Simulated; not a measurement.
# PtN, r2SCAN: a self-consistent calculation at fixed positions

Program: an electronic-structure code (development build), plane waves with its own PAW datasets. The cell is a known structure type with other elements put in, at an estimated volume. It was generated, and needn't be a real material.

## Input

Lengths are in Å, energies in eV and positions fractional. Keys for the starting density, mixing and convergence are left out.

```yaml
crystal:
  lattice:
    - [0.0, 2.223202, 2.223202]
    - [2.223202, 0.0, 2.223202]
    - [2.223202, 2.223202, 0.0]
  atoms:
    - { symbol: Pt, position: [0.5, 0.5, 0.5] }
    - { symbol: "N", position: [0.0, 0.0, 0.0] }
kpoints:
  mp_grid: { grid: [7, 7, 7], shift: [0.0, 0.0, 0.0] }
magnetization:
  spin_polarized: false
scf:
  occupations: { method: fermi_dirac }
  lower_state_search: "off"
hamiltonian:
  pseudopotentials: { kind: paw }
  xc: r2scan
basis:
  ecutwfc: 500
```

## Result

- Free energy: -12918.9991 eV per cell, -6459.4996 eV per atom (its zero depends on the PAW datasets)
- Energy extrapolated to zero smearing: -12918.9826 eV per cell
- Valence electrons: 23
- k-points at the start of the run: 20
- Spin: not polarised

Electrons near each atom are the smooth valence density's integral over a sphere (radii in Å: Pt 1.40, N 1.02). The spheres may overlap, only waves up to 11 Å⁻¹ are summed, and the values aren't ionic charges.

| Atom | Electrons |
|---|---|
| Pt 1 | 17.08 |
| N 2 | 4.82 |

Long-wave Fourier components of the smooth valence density, as the integral over the cell of the density times exp(-iG·r), in electrons:

| h k l | d, Å | Re | Im |
|---|---|---|---|
| 0 0 1 | 2.567 | -6.35 | 0.00 |
| 0 1 0 | 2.567 | -6.35 | 0.00 |
| 1 0 0 | 2.567 | -6.35 | 0.00 |
| 1 1 1 | 2.567 | -6.35 | 0.00 |
| 0 1 1 | 2.223 | 10.0 | 0.00 |
| 1 0 1 | 2.223 | 10.0 | 0.00 |
| 1 1 0 | 2.223 | 10.0 | 0.00 |
| 0 1 -1 | 1.572 | 5.00 | 0.00 |
| 1 0 -1 | 1.572 | 5.00 | 0.00 |
| 1 1 2 | 1.572 | 5.00 | 0.00 |
| 1 2 1 | 1.572 | 5.00 | 0.00 |
| 1 -1 0 | 1.572 | 5.00 | 0.00 |
| 2 1 1 | 1.572 | 5.00 | 0.00 |
| 0 1 2 | 1.341 | -1.62 | 0.00 |

This state isn't known to be the ground state.
